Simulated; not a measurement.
# CdBa2, PBE: a self-consistent calculation at fixed positions

Program: an electronic-structure code (development build), plane waves with its own PAW datasets. The cell matches entry 1542138 of the Crystallography Open Database, at 1.048 times its volume per atom.

## Input

Lengths are in Å, energies in eV and positions fractional. Keys for the starting density, mixing and convergence are left out.

```yaml
crystal:
  lattice:
    - [-2.1696095, 2.1696095, 7.71958437]
    - [2.1696095, -2.1696095, 7.71958437]
    - [2.1696095, 2.1696095, -7.71958437]
  atoms:
    - { symbol: Cd, position: [0.0, 0.0, 0.0] }
    - { symbol: Ba, position: [0.37, 0.37, 0.0] }
    - { symbol: Ba, position: [0.63, 0.63, 0.0] }
kpoints:
  mp_grid: { grid: [4, 4, 6], shift: [0.0, 0.0, 0.5] }
magnetization:
  spin_polarized: false
scf:
  occupations: { method: fermi_dirac, width: 0.011 }
  lower_state_search: "off"
hamiltonian:
  pseudopotentials: { kind: paw }
  xc: pbe
basis:
  ecutwfc: 420
```

## Result

- Free energy: -20154.2643 eV per cell, -6718.0881 eV per atom (its zero depends on the PAW datasets)
- Energy extrapolated to zero smearing: -20154.2641 eV per cell
- Valence electrons: 40
- k-points at the start of the run: 30
- Spin: not polarised

Electrons near each atom are the smooth valence density's integral over a sphere (radii in Å: Cd 1.40, Ba 1.40). The spheres may overlap, only waves up to 11 Å⁻¹ are summed, and the values aren't ionic charges.

| Atom | Electrons |
|---|---|
| Cd 1 | 18.70 |
| Ba 2 | 7.33 |
| Ba 3 | 7.33 |

Long-wave Fourier components of the smooth valence density, as its integral over the cell times exp(-iG·r), in electrons:

| h k l | d, Å | Re | Im |
|---|---|---|---|
| 1 1 -1 | 7.720 | 17.7 | 0.00 |
| 0 1 0 | 4.177 | 8.76 | 0.00 |
| 0 1 -1 | 4.177 | 8.75 | 0.00 |
| 1 0 0 | 4.177 | 8.76 | 0.00 |
| 1 0 -1 | 4.177 | 8.75 | 0.00 |
| 2 2 -2 | 3.860 | 5.77 | 0.00 |
| 1 2 -1 | 3.317 | 20.5 | 0.00 |
| 1 2 -2 | 3.317 | 20.4 | 0.00 |
| 2 1 -2 | 3.317 | 20.4 | 0.00 |
| 2 1 -1 | 3.317 | 20.5 | 0.00 |
| 0 0 1 | 3.068 | 20.7 | 0.00 |
| 1 -1 0 | 3.068 | 20.7 | 0.00 |
| 0 2 -1 | 2.851 | 12.4 | 0.00 |
| 1 1 0 | 2.851 | 12.4 | 0.00 |

This state isn't known to be the ground state.
